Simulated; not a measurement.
# CsZn4As3, HSE06: a self-consistent calculation at fixed positions

Program: an electronic-structure code (development build), plane waves with its own PAW datasets. The cell is a known structure type with other elements put in, at an estimated volume. It was generated, and needn't be a real material.

## Input

Lengths are in Å, energies in eV and positions fractional. Keys for the starting density, mixing and convergence are left out.

```yaml
crystal:
  lattice:
    - [4.230321, 0.0, 0.0]
    - [0.0, 4.230321, 0.0]
    - [0.0, 0.0, 10.501264]
  atoms:
    - { symbol: Cs, position: [0.0, 0.0, 0.5] }
    - { symbol: Zn, position: [0.0, 0.5, 0.15912] }
    - { symbol: Zn, position: [0.5, 0.0, 0.15912] }
    - { symbol: Zn, position: [0.0, 0.5, 0.84088] }
    - { symbol: Zn, position: [0.5, 0.0, 0.84088] }
    - { symbol: As, position: [0.5, 0.5, 0.29233] }
    - { symbol: As, position: [0.5, 0.5, 0.70767] }
    - { symbol: As, position: [0.0, 0.0, 0.0] }
kpoints:
  mp_grid: { grid: [3, 3, 1], shift: [0, 0, 0] }
magnetization:
  spin_polarized: false
scf:
  occupations: { method: fermi_dirac }
hamiltonian:
  pseudopotentials: { kind: paw }
  xc: hse06
basis:
  ecutwfc: 420
```

## Result

The hybrid ran on the mesh above. Its free energy and density were then corrected to a 4×4×2 mesh, by adding the change that a PBE run showed between the two meshes.

- Free energy: -33526.1912 eV per cell, -4190.7739 eV per atom (its zero depends on the PAW datasets)
- Valence electrons: 102
- k-points at the start of the run: 3
- Spin: not polarised

Electrons near each atom are the smooth valence density's integral over a sphere (radii in Å: Cs 1.40, Zn 1.40, As 1.40). The spheres may overlap, only waves up to 11 Å⁻¹ are summed, and the values aren't ionic charges.

| Atom | Electrons |
|---|---|
| Cs 1 | 6.73 |
| Zn 2 | 11.18 |
| Zn 3 | 11.18 |
| Zn 4 | 11.18 |
| Zn 5 | 11.18 |
| As 6 | 14.19 |
| As 7 | 14.19 |
| As 8 | 14.22 |

Long-wave Fourier components of the smooth valence density, as its integral over the cell times exp(-iG·r), in electrons:

| h k l | d, Å | Re | Im |
|---|---|---|---|
| 0 0 1 | 10.501 | 23.8 | 0.00 |
| 0 0 2 | 5.251 | -20.8 | 0.00 |
| 0 1 0 | 4.230 | -7.32 | 0.00 |
| 1 0 0 | 4.230 | -7.32 | 0.00 |
| 0 1 1 | 3.924 | 13.4 | 0.00 |
| 0 1 -1 | 3.924 | 13.4 | 0.00 |
| 1 0 1 | 3.924 | 13.4 | 0.00 |
| 1 0 -1 | 3.924 | 13.4 | 0.00 |
| 0 0 3 | 3.500 | -12.9 | 0.00 |
| 0 1 2 | 3.294 | 32.7 | 0.00 |
| 0 1 -2 | 3.294 | 32.7 | 0.00 |
| 1 0 2 | 3.294 | 32.7 | 0.00 |
| 1 0 -2 | 3.294 | 32.7 | 0.00 |
| 1 1 0 | 2.991 | -0.38 | 0.00 |

This state isn't known to be the ground state.
